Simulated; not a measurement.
# Li2PbSiS4, PBE: a self-consistent calculation at fixed positions

Program: an electronic-structure code (development build), plane waves with its own PAW datasets. The cell matches entry 2022291 of the Crystallography Open Database, at 0.988 times its volume per atom.

## Input

Lengths are in Å, energies in eV and positions fractional. Keys for the starting density, mixing and convergence are left out.

```yaml
crystal:
  lattice:
    - [-3.218119, 3.218119, 3.851354]
    - [3.218119, -3.218119, 3.851354]
    - [3.218119, 3.218119, -3.851354]
  atoms:
    - { symbol: Li, position: [0.75, 0.25, 0.5] }
    - { symbol: Li, position: [0.25, 0.75, 0.5] }
    - { symbol: Pb, position: [0.5, 0.5, 0.0] }
    - { symbol: Si, position: [0.0, 0.0, 0.0] }
    - { symbol: S, position: [0.34781, 0.34781, 0.38182] }
    - { symbol: S, position: [0.65219, 0.03401, 0.0] }
    - { symbol: S, position: [0.96599, 0.96599, 0.61818] }
    - { symbol: S, position: [0.03401, 0.65219, 0.0] }
kpoints:
  mp_grid: { grid: [4, 4, 4], shift: [0.0, 0.0, 0.0] }
magnetization:
  spin_polarized: false
scf:
  occupations: { method: fermi_dirac, width: 0.0111 }
  lower_state_search: "off"
hamiltonian:
  pseudopotentials: { kind: paw }
  xc: pbe
total_charge: -1
basis:
  ecutwfc: 420
```

## Result

- Free energy: -16559.5538 eV per cell, -2069.9442 eV per atom (its zero depends on the PAW datasets)
- Energy extrapolated to zero smearing: -16559.5517 eV per cell
- Valence electrons: 49
- k-points at the start of the run: 13
- Spin: not polarised

Electrons near each atom are the smooth valence density's integral over a sphere (radii in Å: Li 1.40, Pb 1.40, Si 1.40, S 1.32). The spheres may overlap, only waves up to 11 Å⁻¹ are summed, and the values aren't ionic charges.

| Atom | Electrons |
|---|---|
| Li 1 | 2.89 |
| Li 2 | 2.89 |
| Pb 3 | 11.97 |
| Si 4 | 4.25 |
| S 5 | 5.51 |
| S 6 | 5.51 |
| S 7 | 5.51 |
| S 8 | 5.51 |

Long-wave Fourier components of the smooth valence density, as its integral over the cell times exp(-iG·r), in electrons:

| h k l | d, Å | Re | Im |
|---|---|---|---|
| 0 1 0 | 4.939 | -4.75 | 0.00 |
| 0 1 -1 | 4.939 | -4.75 | 0.00 |
| 1 0 0 | 4.939 | -4.75 | 0.00 |
| 1 0 -1 | 4.939 | -4.75 | 0.00 |
| 0 0 1 | 4.551 | 10.2 | 0.00 |
| 1 -1 0 | 4.551 | 10.2 | 0.00 |
| 1 1 -1 | 3.851 | 0.99 | 0.00 |
| 1 -1 -1 | 3.218 | 4.21 | 0.00 |
| 1 -1 1 | 3.218 | 4.21 | 0.00 |
| 0 2 -1 | 2.940 | 11.4 | -8.29 |
| 1 1 0 | 2.940 | 11.4 | 8.29 |
| 1 1 -2 | 2.940 | 11.4 | 8.29 |
| 2 0 -1 | 2.940 | 11.4 | -8.29 |
| 0 1 1 | 2.696 | -7.23 | 4.67 |

This state isn't known to be the ground state.
